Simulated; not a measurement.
# Zn2SiCuS4, r2SCAN +U: a self-consistent calculation at fixed positions

Program: an electronic-structure code (development build), plane waves with its own PAW datasets. The cell is a known structure type with other elements put in, at an estimated volume. It was generated, and needn't be a real material.

## Input

Lengths are in Å, energies in eV and positions fractional. Keys for the starting density, mixing and convergence are left out.

```yaml
crystal:
  lattice:
    - [0.0, 5.29192831, 0.0]
    - [5.29192831, 0.0, 0.0]
    - [2.64596465, 2.64596465, -5.22388699]
  atoms:
    - { symbol: Zn, position: [0.75, 0.25, 0.5] }
    - { symbol: Zn, position: [0.25, 0.75, 0.5] }
    - { symbol: Si, position: [0.0, 0.0, 0.0] }
    - { symbol: Cu, position: [0.5, 0.5, 0.0], spin: 1.0 }
    - { symbol: S, position: [0.62745, 0.62745, 0.25288] }
    - { symbol: S, position: [0.37255, 0.88033, 0.74712] }
    - { symbol: S, position: [0.11967, 0.11967, 0.25288] }
    - { symbol: S, position: [0.88033, 0.37255, 0.74712] }
kpoints:
  mp_grid: { grid: [4, 4, 4], shift: [0.0, 0.0, 0.0] }
magnetization:
  spin_polarized: true
scf:
  occupations: { method: fermi_dirac }
hamiltonian:
  pseudopotentials: { kind: paw }
  xc: r2scan
  hubbard:
    projectors: all-electron-ortho-atomic
    sites: [{ species: Cu, l: d, u: 5.18, j: 0.58 }]
basis:
  ecutwfc: 500
```

## Result

- Free energy: -17548.7392 eV per cell, -2193.5924 eV per atom (its zero depends on the PAW datasets)
- Energy extrapolated to zero smearing: -17548.6960 eV per cell
- Valence electrons: 71
- k-points at the start of the run: 13
- Spin: collinear
- Total spin moment of the cell: about 0.6 μB

Electrons near each atom are the smooth valence density's integral over a sphere (radii in Å: Zn 1.40, Si 1.40, Cu 1.40, S 1.32). The spheres may overlap, only waves up to 11 Å⁻¹ are summed, and the values aren't ionic charges. The spin moments are the program's own, from other spheres that don't overlap.

| Atom | Electrons | Spin moment, μB |
|---|---|---|
| Zn 1 | 11.71 | 0.00 |
| Zn 2 | 11.71 | 0.00 |
| Si 3 | 3.59 | 0.12 |
| Cu 4 | 18.86 | 0.01 |
| S 5 | 5.54 | 0.05 |
| S 6 | 5.54 | 0.05 |
| S 7 | 5.54 | 0.05 |
| S 8 | 5.54 | 0.05 |

Eigenvalues of the Hubbard occupation matrices (spin up; spin down):

- Cu 4 3d: 0.98 0.98 0.99 0.99 0.99; 0.98 0.98 0.99 0.99 0.99

Long-wave Fourier components of the smooth valence density, as its integral over the cell times exp(-iG·r), in electrons:

| h k l | d, Å | Re | Im |
|---|---|---|---|
| 0 0 1 | 5.224 | -1.40 | 0.00 |
| 0 1 1 | 4.721 | -14.4 | 0.00 |
| 1 0 1 | 4.721 | -14.4 | 0.00 |
| 0 1 0 | 4.721 | -14.4 | 0.00 |
| 1 0 0 | 4.721 | -14.4 | 0.00 |
| 1 1 1 | 3.742 | -1.09 | 0.00 |
| 1 -1 0 | 3.742 | -1.09 | 0.00 |
| 1 1 0 | 3.042 | 32.7 | -10.8 |
| 1 1 2 | 3.042 | 32.7 | 10.8 |
| 1 -1 1 | 3.042 | 32.7 | -10.8 |
| 1 -1 -1 | 3.042 | 32.7 | 10.8 |
| 0 1 2 | 2.909 | -13.8 | 0.00 |
| 1 0 2 | 2.909 | -13.8 | 0.00 |
| 0 1 -1 | 2.909 | -13.8 | 0.00 |

This state isn't known to be the ground state.
